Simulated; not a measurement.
# LaRbO2, r2SCAN: a self-consistent calculation at fixed positions

Program: an electronic-structure code (development build), plane waves with its own PAW datasets. The cell is a known structure type with other elements put in, at an estimated volume, with no exact symmetry. It was generated, and needn't be a real material.

## Input

Lengths are in Å, energies in eV and positions fractional. Keys for the starting density, mixing and convergence are left out.

```yaml
crystal:
  lattice:
    - [3.72677859, -0.00660021, 0.05947047]
    - [-1.86910544, 3.16445928, 0.01622601]
    - [0.10793758, -2.01451381, 6.66120862]
  atoms:
    - { symbol: La, position: [0.540921, 0.01038, 0.493861] }
    - { symbol: Rb, position: [0.978152, 0.021903, 0.981509] }
    - { symbol: O, position: [0.272602, 0.44592, 0.658431] }
    - { symbol: O, position: [0.725346, 0.526049, 0.336029] }
kpoints:
  mp_grid: { grid: [6, 6, 3], shift: [0.0, 0.5, 0.0] }
magnetization:
  spin_polarized: false
scf:
  occupations: { method: fermi_dirac }
  lower_state_search: "off"
hamiltonian:
  pseudopotentials: { kind: paw }
  xc: r2scan
basis:
  ecutwfc: 500
```

## Result

- Free energy: -10685.3398 eV per cell, -2671.3350 eV per atom (its zero depends on the PAW datasets)
- Energy extrapolated to zero smearing: -10685.3398 eV per cell
- Valence electrons: 32
- k-points at the start of the run: 54
- Spin: not polarised

Electrons near each atom are the smooth valence density's integral over a sphere (radii in Å: La 1.40, Rb 1.40, O 0.95). The spheres may overlap, only waves up to 11 Å⁻¹ are summed, and the values aren't ionic charges.

| Atom | Electrons |
|---|---|
| La 1 | 8.45 |
| Rb 2 | 7.48 |
| O 3 | 5.69 |
| O 4 | 5.72 |

Long-wave Fourier components of the smooth valence density, as the integral over the cell of the density times exp(-iG·r), in electrons:

| h k l | d, Å | Re | Im |
|---|---|---|---|
| 0 0 1 | 6.687 | -7.59 | 0.42 |
| 0 0 2 | 3.344 | 4.97 | 1.28 |
| 1 0 0 | 3.184 | -1.31 | 1.74 |
| 1 -1 0 | 3.168 | 3.68 | 1.77 |
| 0 1 -1 | 3.108 | 2.79 | -0.44 |
| 1 -1 1 | 3.073 | -1.10 | 1.58 |
| 0 1 0 | 3.039 | -0.64 | -1.66 |
| 1 0 -1 | 3.015 | 1.05 | -1.03 |
| 1 0 1 | 2.752 | 15.1 | 0.36 |
| 1 -1 -1 | 2.691 | 11.8 | -0.68 |
| 0 1 -2 | 2.640 | 11.9 | -1.41 |
| 1 -1 2 | 2.525 | 5.10 | 1.65 |
| 0 1 1 | 2.518 | 5.98 | 0.61 |
| 1 0 -2 | 2.454 | 7.81 | 0.41 |

This state isn't known to be the ground state.
